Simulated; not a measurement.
# Tb2Ge2S8K2, PBE: a self-consistent calculation at fixed positions

Program: an electronic-structure code (development build), plane waves with its own PAW datasets. The cell is strained, with displaced atoms. It was generated, and needn't be a real material.

## Input

Lengths are in Å, energies in eV and positions fractional. Keys for the starting density, mixing and convergence are left out.

```yaml
crystal:
  lattice:
    - [6.426268, -0.003654, 0.001234]
    - [-0.003752, 6.597659, 0.003945]
    - [-2.643534, 0.006373, 8.131794]
  atoms:
    - { symbol: Tb, position: [0.232167, 0.136557, 0.547922] }
    - { symbol: Tb, position: [0.771572, 0.643187, 0.449895] }
    - { symbol: Ge, position: [0.22185, 0.611627, 0.321506] }
    - { symbol: Ge, position: [0.780559, 0.104322, 0.676477] }
    - { symbol: S, position: [0.012707, 0.877061, 0.292494] }
    - { symbol: S, position: [0.970644, 0.371006, 0.704706] }
    - { symbol: S, position: [0.027646, 0.86066, 0.721828] }
    - { symbol: S, position: [0.970497, 0.358627, 0.275876] }
    - { symbol: S, position: [0.582613, 0.091422, 0.840115] }
    - { symbol: S, position: [0.417234, 0.598731, 0.160962] }
    - { symbol: S, position: [0.568865, 0.04325, 0.43079] }
    - { symbol: S, position: [0.431652, 0.547678, 0.570194] }
    - { symbol: K, position: [0.260934, 0.115635, 0.064124] }
    - { symbol: K, position: [0.729982, 0.619535, 0.930514] }
kpoints:
  mp_grid: { grid: [3, 3, 3], shift: [0.5, 0.5, 0.0] }
magnetization:
  spin_polarized: false
scf:
  occupations: { method: fermi_dirac }
  lower_state_search: "off"
hamiltonian:
  pseudopotentials: { kind: paw }
  xc: pbe
basis:
  ecutwfc: 420
```

## Result

- Free energy: -38775.5351 eV per cell, -2769.6811 eV per atom (its zero depends on the PAW datasets)
- Energy extrapolated to zero smearing: -38774.6921 eV per cell
- Valence electrons: 132
- k-points at the start of the run: 14
- Spin: not polarised

Electrons near each atom are the smooth valence density's integral over a sphere (radii in Å: Tb 1.40, Ge 1.40, S 1.32, K 1.40). The spheres may overlap, only waves up to 11 Å⁻¹ are summed, and the values aren't ionic charges.

| Atom | Electrons |
|---|---|
| Tb 1 | 16.79 |
| Tb 2 | 16.80 |
| Ge 3 | 13.59 |
| Ge 4 | 13.71 |
| S 5 | 5.43 |
| S 6 | 5.48 |
| S 7 | 5.40 |
| S 8 | 5.35 |
| S 9 | 5.40 |
| S 10 | 5.42 |
| S 11 | 5.46 |
| S 12 | 5.42 |
| K 13 | 7.82 |
| K 14 | 7.83 |

Long-wave Fourier components of the smooth valence density, as its integral over the cell times exp(-iG·r), in electrons:

| h k l | d, Å | Re | Im |
|---|---|---|---|
| 0 0 1 | 8.132 | -38.7 | -0.07 |
| 0 1 0 | 6.598 | 1.38 | 1.18 |
| 1 0 0 | 6.112 | 9.05 | 0.47 |
| 1 0 -1 | 5.826 | 12.1 | -0.01 |
| 0 1 1 | 5.127 | 18.8 | 20.3 |
| 0 1 -1 | 5.121 | -19.9 | -21.1 |
| 1 -1 0 | 4.485 | 12.2 | -5.33 |
| 1 1 0 | 4.482 | -11.5 | -6.00 |
| 1 -1 -1 | 4.370 | -6.49 | -0.90 |
| 1 1 -1 | 4.364 | 6.64 | -1.54 |
| 1 0 1 | 4.290 | -25.0 | -0.51 |
| 0 0 2 | 4.066 | 5.32 | 0.20 |
| 1 0 -2 | 4.004 | -1.71 | -0.26 |
| 1 1 1 | 3.597 | 7.23 | 1.41 |

This state isn't known to be the ground state.
